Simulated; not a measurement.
# Mg2B8Rh6, r2SCAN: a self-consistent calculation at fixed positions

Program: an electronic-structure code (development build), plane waves with its own PAW datasets. The cell is a known structure type with other elements put in, then strained and with its atoms displaced. It was generated, and needn't be a real material.

## Input

Lengths are in Å, energies in eV and positions fractional. Keys for the starting density, mixing and convergence are left out.

```yaml
crystal:
  lattice:
    - [2.98501, 0.0011, 0.003588]
    - [1.490265, -5.853015, 0.137825]
    - [-0.012019, 0.223862, -9.965109]
  atoms:
    - { symbol: Mg, position: [0.501404, 0.996358, 0.002796] }
    - { symbol: Mg, position: [0.506752, 0.99379, 0.499735] }
    - { symbol: B, position: [0.153996, 0.689242, 0.893747] }
    - { symbol: B, position: [0.83755, 0.313762, 0.388397] }
    - { symbol: B, position: [0.834094, 0.309973, 0.107512] }
    - { symbol: B, position: [0.148573, 0.685675, 0.608398] }
    - { symbol: B, position: [0.372178, 0.244476, 0.751225] }
    - { symbol: B, position: [0.622579, 0.7582, 0.25273] }
    - { symbol: Rh, position: [0.024639, 0.973514, 0.748458] }
    - { symbol: Rh, position: [0.997755, 0.026422, 0.25092] }
    - { symbol: B, position: [0.644672, 0.686917, 0.749875] }
    - { symbol: B, position: [0.340253, 0.312329, 0.251173] }
    - { symbol: Rh, position: [0.211448, 0.602016, 0.392734] }
    - { symbol: Rh, position: [0.802281, 0.39927, 0.89648] }
    - { symbol: Rh, position: [0.795767, 0.394549, 0.6082] }
    - { symbol: Rh, position: [0.20192, 0.602477, 0.107235] }
kpoints:
  mp_grid: { grid: [6, 3, 2], shift: [0.5, 0.5, 0.5] }
magnetization:
  spin_polarized: false
scf:
  occupations: { method: methfessel_paxton, width: 0.015 }
  lower_state_search: "off"
hamiltonian:
  pseudopotentials: { kind: paw }
  xc: r2scan
basis:
  ecutwfc: 500
```

## Result

- Free energy: -43601.5210 eV per cell, -2725.0951 eV per atom (its zero depends on the PAW datasets)
- Energy extrapolated to zero smearing: -43601.5210 eV per cell
- Valence electrons: 146
- k-points at the start of the run: 18
- Spin: not polarised

Electrons near each atom are the smooth valence density's integral over a sphere (radii in Å: Mg 1.40, B 1.15, Rh 1.40). The spheres may overlap, only waves up to 11 Å⁻¹ are summed, and the values aren't ionic charges.

| Atom | Electrons |
|---|---|
| Mg 1 | 9.06 |
| Mg 2 | 9.06 |
| B 3 | 2.85 |
| B 4 | 2.93 |
| B 5 | 2.86 |
| B 6 | 2.91 |
| B 7 | 2.91 |
| B 8 | 2.93 |
| Rh 9 | 16.77 |
| Rh 10 | 16.81 |
| B 11 | 2.97 |
| B 12 | 3.01 |
| Rh 13 | 16.68 |
| Rh 14 | 16.64 |
| Rh 15 | 16.63 |
| Rh 16 | 16.64 |

Long-wave Fourier components of the smooth valence density, as its integral over the cell times exp(-iG·r), in electrons:

| h k l | d, Å | Re | Im |
|---|---|---|---|
| 0 0 1 | 9.957 | 0.07 | -0.47 |
| 0 1 0 | 5.849 | -5.82 | 0.42 |
| 0 1 -1 | 5.147 | -12.3 | -0.08 |
| 0 0 2 | 4.979 | -5.32 | -0.44 |
| 0 1 1 | 4.946 | 11.1 | -0.06 |
| 0 1 -2 | 3.880 | -17.8 | 0.78 |
| 0 1 2 | 3.708 | -17.8 | -0.15 |
| 0 0 3 | 3.319 | 1.75 | -0.12 |
| 0 1 -3 | 2.945 | -22.2 | -0.17 |
| 0 2 0 | 2.925 | 37.5 | 0.96 |
| 1 0 0 | 2.893 | 18.1 | -1.31 |
| 1 1 0 | 2.892 | 20.8 | -1.72 |
| 0 2 -1 | 2.841 | 27.2 | 0.06 |
| 0 1 3 | 2.832 | 21.2 | -1.17 |

This state isn't known to be the ground state.
